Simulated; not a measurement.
# O6Ba2MoCo, r2SCAN +U: a self-consistent calculation at fixed positions

Program: an electronic-structure code (development build), plane waves with its own PAW datasets. The cell is a slab in vacuum. It was generated, and needn't be a real material.

## Input

Lengths are in Å, energies in eV and positions fractional. Keys for the starting density, mixing and convergence are left out.

```yaml
crystal:
  lattice:
    - [5.809669, 0.0, 0.0]
    - [2.749236, 9.522531, 0.0]
    - [0.0, 0.0, 12.309753]
  atoms:
    - { symbol: O, position: [0.8496, 0.912819, 0.088602], spin: 0.0 }
    - { symbol: O, position: [0.46173, 0.154345, 0.175849], spin: 0.0 }
    - { symbol: O, position: [0.488881, 0.630797, 0.157441], spin: 0.0 }
    - { symbol: O, position: [0.793371, 0.431194, 0.067654], spin: 0.0 }
    - { symbol: O, position: [0.36993, 0.412454, 0.078906], spin: 0.0 }
    - { symbol: O, position: [0.990417, 0.121469, 0.166131], spin: 0.0 }
    - { symbol: Ba, position: [0.380931, 0.921648, 0.065034], spin: 0.0 }
    - { symbol: Ba, position: [0.980766, 0.653035, 0.17037], spin: 0.0 }
    - { symbol: Mo, position: [0.514203, 0.567773, 0.029505], spin: 2.0 }
    - { symbol: Co, position: [0.150115, 0.272359, 0.127639], spin: 3.0 }
kpoints:
  mp_grid: { grid: [3, 2, 1], shift: [0.0, 0.0, 0.0] }
magnetization:
  spin_polarized: true
scf:
  occupations: { method: fermi_dirac }
hamiltonian:
  pseudopotentials: { kind: paw }
  xc: r2scan
  hubbard:
    projectors: all-electron-ortho-atomic
    sites:
      - { species: Co, l: d, u_eff: 3.7 }
      - { species: Mo, l: d, u_eff: 1.7 }
basis:
  ecutwfc: 500
```

## Result

- Free energy: -25427.8735 eV per cell, -2542.7873 eV per atom (its zero depends on the PAW datasets)
- Energy extrapolated to zero smearing: -25427.8543 eV per cell
- Valence electrons: 87
- k-points at the start of the run: 4
- Spin: collinear
- Total spin moment of the cell: about 5.0 μB

Electrons near each atom are the smooth valence density's integral over a sphere (radii in Å: O 0.95, Ba 1.40, Mo 1.40, Co 1.39). The spheres may overlap, only waves up to 11 Å⁻¹ are summed, and the values aren't ionic charges. The spin moments are the program's own, from other spheres that don't overlap.

| Atom | Electrons | Spin moment, μB |
|---|---|---|
| O 1 | 5.43 | -0.28 |
| O 2 | 5.35 | 0.86 |
| O 3 | 5.84 | 0.01 |
| O 4 | 5.62 | 0.03 |
| O 5 | 5.54 | 0.00 |
| O 6 | 5.35 | -0.67 |
| Ba 7 | 7.32 | 0.03 |
| Ba 8 | 7.34 | 0.01 |
| Mo 9 | 13.50 | 0.64 |
| Co 10 | 16.10 | 2.51 |

Long-wave Fourier components of the smooth valence density, as its integral over the cell times exp(-iG·r), in electrons:

| h k l | d, Å | Re | Im |
|---|---|---|---|
| 0 0 1 | 12.310 | 62.3 | -50.1 |
| 0 1 0 | 9.523 | -12.9 | -7.03 |
| 0 1 1 | 7.532 | -20.3 | -0.06 |
| 0 1 -1 | 7.532 | -3.49 | -6.65 |
| 0 0 2 | 6.155 | 12.5 | -60.6 |
| 1 0 0 | 5.582 | -4.96 | -10.1 |
| 1 1 0 | 5.531 | -3.35 | -11.7 |
| 0 1 2 | 5.169 | -20.5 | 10.8 |
| 0 1 -2 | 5.169 | 1.51 | -0.31 |
| 1 0 1 | 5.083 | -15.4 | -10.0 |
| 1 0 -1 | 5.083 | 0.45 | -2.50 |
| 1 1 1 | 5.045 | -2.89 | -3.26 |
| 1 1 -1 | 5.045 | 4.60 | -18.2 |
| 0 2 0 | 4.761 | 0.62 | -6.30 |

This state isn't known to be the ground state.
